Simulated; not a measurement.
# Te4K4Mn2, a composed functional: a self-consistent calculation at fixed positions

Program: an electronic-structure code (development build), plane waves with its own PAW datasets. The cell matches entry 1539897 of the Crystallography Open Database, at 1.013 times its volume per atom.

## Input

Lengths are in Å, energies in eV and positions fractional. Keys for the starting density, mixing and convergence are left out.

```yaml
crystal:
  lattice:
    - [0.0, 0.0, 6.901967]
    - [7.509517, 0.0, 0.0]
    - [3.754758, 7.082223, -3.450983]
  atoms:
    - { symbol: Te, position: [0.8911, 0.31, 0.7822] }
    - { symbol: Te, position: [0.1089, 0.69, 0.2178] }
    - { symbol: Te, position: [0.6089, 0.0922, 0.2178] }
    - { symbol: Te, position: [0.3911, 0.9078, 0.7822] }
    - { symbol: K, position: [0.1445, 0.1835, 0.289] }
    - { symbol: K, position: [0.8555, 0.8165, 0.711] }
    - { symbol: K, position: [0.3555, 0.4725, 0.711] }
    - { symbol: K, position: [0.6445, 0.5275, 0.289] }
    - { symbol: Mn, position: [0.25, 0.0, 0.0] }
    - { symbol: Mn, position: [0.75, 0.0, 0.0] }
kpoints:
  mp_grid: { grid: [2, 2, 2], shift: [0, 0, 0] }
magnetization:
  spin_polarized: false
scf:
  occupations: { method: fermi_dirac }
hamiltonian:
  pseudopotentials: { kind: paw }
  xc:
    exchange: pbe
    correlation: pbe
    exx: { coeff: 0.343, omega: 0.212 }
basis:
  ecutwfc: 420
```

## Result

The hybrid ran on the mesh above. Its free energy and density were then corrected to a 3×3×3 mesh, by adding the change that a PBE run showed between the two meshes.

- Free energy: -41896.6518 eV per cell, -4189.6652 eV per atom (its zero depends on the PAW datasets)
- Valence electrons: 130
- k-points at the start of the run: 5
- Spin: not polarised

Electrons near each atom are the smooth valence density's integral over a sphere (radii in Å: Te 1.40, K 1.40, Mn 1.40). The spheres may overlap, only waves up to 11 Å⁻¹ are summed, and the values aren't ionic charges.

| Atom | Electrons |
|---|---|
| Te 1 | 14.18 |
| Te 2 | 14.18 |
| Te 3 | 14.18 |
| Te 4 | 14.18 |
| K 5 | 7.82 |
| K 6 | 7.82 |
| K 7 | 7.82 |
| K 8 | 7.82 |
| Mn 9 | 14.03 |
| Mn 10 | 14.03 |

Long-wave Fourier components of the smooth valence density, as its integral over the cell times exp(-iG·r), in electrons:

| h k l | d, Å | Re | Im |
|---|---|---|---|
| 0 0 1 | 7.082 | 31.8 | 0.00 |
| 0 1 0 | 6.635 | 31.9 | 0.00 |
| 0 1 1 | 6.635 | 31.9 | 0.00 |
| 1 1 1 | 4.129 | 22.8 | 0.00 |
| 1 -1 0 | 4.129 | -22.8 | 0.00 |
| 1 1 -1 | 4.129 | -22.8 | 0.00 |
| 1 -1 -2 | 4.129 | 22.8 | 0.00 |
| 0 1 2 | 3.997 | 27.7 | 0.00 |
| 0 1 -1 | 3.997 | 27.7 | 0.00 |
| 0 2 1 | 3.755 | -26.8 | 0.00 |
| 0 0 2 | 3.541 | -37.2 | 0.00 |
| 2 0 -1 | 3.451 | 42.5 | 0.00 |
| 0 2 0 | 3.317 | 18.0 | 0.00 |
| 0 2 2 | 3.317 | 18.0 | 0.00 |

This state isn't known to be the ground state.
